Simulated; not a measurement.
# Ru4Er4Ge4, a composed functional: a self-consistent calculation at fixed positions

Program: an electronic-structure code (development build), plane waves with its own PAW datasets. The cell is strained, with displaced atoms. It was generated, and needn't be a real material.

## Input

Lengths are in Å, energies in eV and positions fractional. Keys for the starting density, mixing and convergence are left out.

```yaml
crystal:
  lattice:
    - [7.151146, -0.19317, -0.143852]
    - [-0.120413, 4.374195, -0.028944]
    - [-0.150441, -0.04856, 7.173767]
  atoms:
    - { symbol: Ru, position: [0.353357, 0.245966, 0.452624] }
    - { symbol: Ru, position: [0.132185, 0.731303, 0.918898] }
    - { symbol: Ru, position: [0.855194, 0.190433, 0.04545] }
    - { symbol: Ru, position: [0.678004, 0.760396, 0.566357] }
    - { symbol: Er, position: [0.011067, 0.218893, 0.690887] }
    - { symbol: Er, position: [0.48425, 0.772923, 0.173668] }
    - { symbol: Er, position: [0.514188, 0.292122, 0.826069] }
    - { symbol: Er, position: [0.994041, 0.757348, 0.330423] }
    - { symbol: Ge, position: [0.211421, 0.304957, 0.107619] }
    - { symbol: Ge, position: [0.288759, 0.721059, 0.622979] }
    - { symbol: Ge, position: [0.701678, 0.223966, 0.396882] }
    - { symbol: Ge, position: [0.794016, 0.73656, 0.872753] }
kpoints:
  mp_grid: { grid: [3, 4, 3], shift: [0.5, 0.0, 0.5] }
magnetization:
  spin_polarized: false
scf:
  occupations: { method: fermi_dirac }
  lower_state_search: standard
hamiltonian:
  pseudopotentials: { kind: paw }
  xc: { exchange: r2scan, correlation: pbe }
basis:
  ecutwfc: 500
```

## Result

- Free energy: -89154.1119 eV per cell, -7429.5093 eV per atom (its zero depends on the PAW datasets)
- Energy extrapolated to zero smearing: -89153.3424 eV per cell
- Valence electrons: 208
- k-points at the start of the run: 19
- Spin: not polarised

Electrons near each atom are the smooth valence density's integral over a sphere (radii in Å: Ru 1.40, Er 1.40, Ge 1.40). The spheres may overlap, only waves up to 11 Å⁻¹ are summed, and the values aren't ionic charges.

| Atom | Electrons |
|---|---|
| Ru 1 | 15.22 |
| Ru 2 | 15.34 |
| Ru 3 | 15.26 |
| Ru 4 | 15.32 |
| Er 5 | 20.14 |
| Er 6 | 20.01 |
| Er 7 | 20.09 |
| Er 8 | 20.02 |
| Ge 9 | 13.25 |
| Ge 10 | 13.28 |
| Ge 11 | 13.26 |
| Ge 12 | 13.60 |

Long-wave Fourier components of the smooth valence density, as its integral over the cell times exp(-iG·r), in electrons:

| h k l | d, Å | Re | Im |
|---|---|---|---|
| 0 0 1 | 7.169 | 0.45 | 8.23 |
| 1 0 0 | 7.138 | 3.38 | 1.08 |
| 1 0 -1 | 5.167 | 7.67 | -4.94 |
| 1 0 1 | 4.956 | 3.52 | 2.67 |
| 0 1 0 | 4.369 | 1.32 | 2.07 |
| 1 -1 0 | 3.821 | 7.06 | 6.20 |
| 0 1 -1 | 3.756 | -17.3 | 4.81 |
| 0 1 1 | 3.706 | 9.18 | -7.28 |
| 1 1 0 | 3.639 | 4.75 | 14.3 |
| 0 0 2 | 3.584 | -1.76 | 4.03 |
| 2 0 0 | 3.569 | 13.0 | 0.53 |
| 1 -1 -1 | 3.385 | -7.03 | -1.23 |
| 1 -1 1 | 3.359 | -0.29 | 15.1 |
| 1 1 -1 | 3.290 | 2.27 | -8.42 |

This state isn't known to be the ground state.
